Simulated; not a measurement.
# S6Sc2, B3LYP: a self-consistent calculation at fixed positions

Program: an electronic-structure code (development build), plane waves with its own PAW datasets. The cell is a known structure type with other elements put in, at an estimated volume. It was generated, and needn't be a real material.

## Input

Lengths are in Å, energies in eV and positions fractional. Keys for the starting density, mixing and convergence are left out.

```yaml
crystal:
  lattice:
    - [2.874454, -5.554882, 0.0]
    - [2.874454, -2.033724, -5.169206]
    - [6.804621, 0.0, 0.0]
  atoms:
    - { symbol: S, position: [0.38, 0.75, 0.75] }
    - { symbol: S, position: [0.12, 0.38, 0.75] }
    - { symbol: S, position: [0.75, 0.12, 0.75] }
    - { symbol: S, position: [0.62, 0.25, 0.25] }
    - { symbol: S, position: [0.88, 0.62, 0.25] }
    - { symbol: S, position: [0.25, 0.88, 0.25] }
    - { symbol: Sc, position: [0.0, 0.0, 0.0] }
    - { symbol: Sc, position: [0.5, 0.5, 0.5] }
kpoints:
  mp_grid: { grid: [2, 2, 2], shift: [0, 0, 0] }
magnetization:
  spin_polarized: false
scf:
  occupations: { method: cold, width: 0.0139 }
hamiltonian:
  pseudopotentials: { kind: paw }
  xc: b3lyp
basis:
  ecutwfc: 420
```

## Result

The hybrid ran on the mesh above. Its free energy and density were then corrected to a 4×4×3 mesh, by adding the change that a BLYP run showed between the two meshes.

- Free energy: -9726.0763 eV per cell, -1215.7595 eV per atom (its zero depends on the PAW datasets)
- Valence electrons: 58
- k-points at the start of the run: 4
- Spin: not polarised

Electrons near each atom are the smooth valence density's integral over a sphere (radii in Å: S 1.32, Sc 1.40). The spheres may overlap, only waves up to 11 Å⁻¹ are summed, and the values aren't ionic charges.

| Atom | Electrons |
|---|---|
| S 1 | 5.13 |
| S 2 | 5.13 |
| S 3 | 5.13 |
| S 4 | 5.13 |
| S 5 | 5.13 |
| S 6 | 5.13 |
| Sc 7 | 9.87 |
| Sc 8 | 9.87 |

Long-wave Fourier components of the smooth valence density, as its integral over the cell times exp(-iG·r), in electrons:

| h k l | d, Å | Re | Im |
|---|---|---|---|
| 0 1 1 | 4.591 | 19.6 | 0.00 |
| 1 0 1 | 4.591 | 19.6 | 0.00 |
| 1 1 0 | 4.591 | 19.6 | 0.00 |
| 0 1 -1 | 3.380 | 11.5 | 0.00 |
| 1 0 -1 | 3.380 | 11.5 | 0.00 |
| 1 1 2 | 3.380 | 11.5 | 0.00 |
| 1 2 1 | 3.127 | 5.15 | 0.00 |
| 1 -1 0 | 3.127 | 5.16 | 0.00 |
| 2 1 1 | 3.127 | 5.15 | 0.00 |
| 0 0 2 | 2.884 | -2.28 | 0.00 |
| 1 2 2 | 2.749 | -10.6 | 0.00 |
| 1 2 0 | 2.749 | 10.6 | 0.00 |
| 1 -1 1 | 2.749 | -10.6 | 0.00 |
| 1 -1 -1 | 2.749 | 10.6 | 0.00 |

This state isn't known to be the ground state.
